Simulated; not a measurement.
# AuHgCl6Cs2, r2SCAN: a self-consistent calculation at fixed positions

Program: an electronic-structure code (development build), plane waves with its own PAW datasets. The cell is a known structure type with other elements put in, then strained and with its atoms displaced. It was generated, and needn't be a real material.

## Input

Lengths are in Å, energies in eV and positions fractional. Keys for the starting density, mixing and convergence are left out.

```yaml
crystal:
  lattice:
    - [0.039446, 7.577036, -0.074682]
    - [7.701087, 0.039446, 0.011455]
    - [3.861886, 3.862876, -5.622419]
  atoms:
    - { symbol: Au, position: [0.018287, 0.012146, 0.98813] }
    - { symbol: Hg, position: [0.48405, 0.499157, 0.046839] }
    - { symbol: Cl, position: [0.313935, 0.284569, 0.43737] }
    - { symbol: Cl, position: [0.723074, 0.671026, 0.59054] }
    - { symbol: Cs, position: [0.702822, 0.198921, 0.534473] }
    - { symbol: Cs, position: [0.241051, 0.740096, 0.51692] }
    - { symbol: Cl, position: [0.253267, 0.251966, 0.978674] }
    - { symbol: Cl, position: [0.227356, 0.791441, 0.009342] }
    - { symbol: Cl, position: [0.798104, 0.790379, 0.996606] }
    - { symbol: Cl, position: [0.750092, 0.211611, 0.004531] }
kpoints:
  mp_grid: { grid: [3, 3, 3], shift: [0.0, 0.0, 0.0] }
magnetization:
  spin_polarized: false
scf:
  occupations: { method: fermi_dirac }
  lower_state_search: "off"
hamiltonian:
  pseudopotentials: { kind: paw }
  xc: r2scan
basis:
  ecutwfc: 500
```

## Result

- Free energy: -44876.7458 eV per cell, -4487.6746 eV per atom (its zero depends on the PAW datasets)
- Energy extrapolated to zero smearing: -44876.6869 eV per cell
- Valence electrons: 99
- k-points at the start of the run: 14
- Spin: not polarised

Electrons near each atom are the smooth valence density's integral over a sphere (radii in Å: Au 1.40, Hg 1.40, Cl 1.28, Cs 1.40). The spheres may overlap, only waves up to 11 Å⁻¹ are summed, and the values aren't ionic charges.

| Atom | Electrons |
|---|---|
| Au 1 | 17.80 |
| Hg 2 | 18.55 |
| Cl 3 | 6.33 |
| Cl 4 | 6.15 |
| Cs 5 | 6.67 |
| Cs 6 | 6.66 |
| Cl 7 | 6.18 |
| Cl 8 | 6.27 |
| Cl 9 | 6.24 |
| Cl 10 | 6.19 |

Long-wave Fourier components of the smooth valence density, as its integral over the cell times exp(-iG·r), in electrons:

| h k l | d, Å | Re | Im |
|---|---|---|---|
| 0 1 0 | 6.351 | 1.06 | -1.86 |
| 0 1 1 | 6.333 | 2.72 | 4.45 |
| 1 0 1 | 6.330 | 1.07 | 2.98 |
| 1 0 0 | 6.215 | -3.29 | -3.66 |
| 0 0 1 | 5.590 | 33.2 | -0.40 |
| 1 1 1 | 5.429 | 32.7 | -5.68 |
| 1 -1 0 | 5.373 | 32.2 | -2.91 |
| 1 1 2 | 3.918 | 27.7 | -4.73 |
| 1 -1 1 | 3.905 | 30.1 | -1.19 |
| 1 1 0 | 3.872 | 29.4 | 5.05 |
| 0 2 1 | 3.850 | 28.4 | 0.59 |
| 1 -1 -1 | 3.843 | 28.1 | 4.65 |
| 2 0 1 | 3.788 | 27.6 | -3.51 |
| 1 0 2 | 3.370 | 8.01 | 5.33 |

This state isn't known to be the ground state.
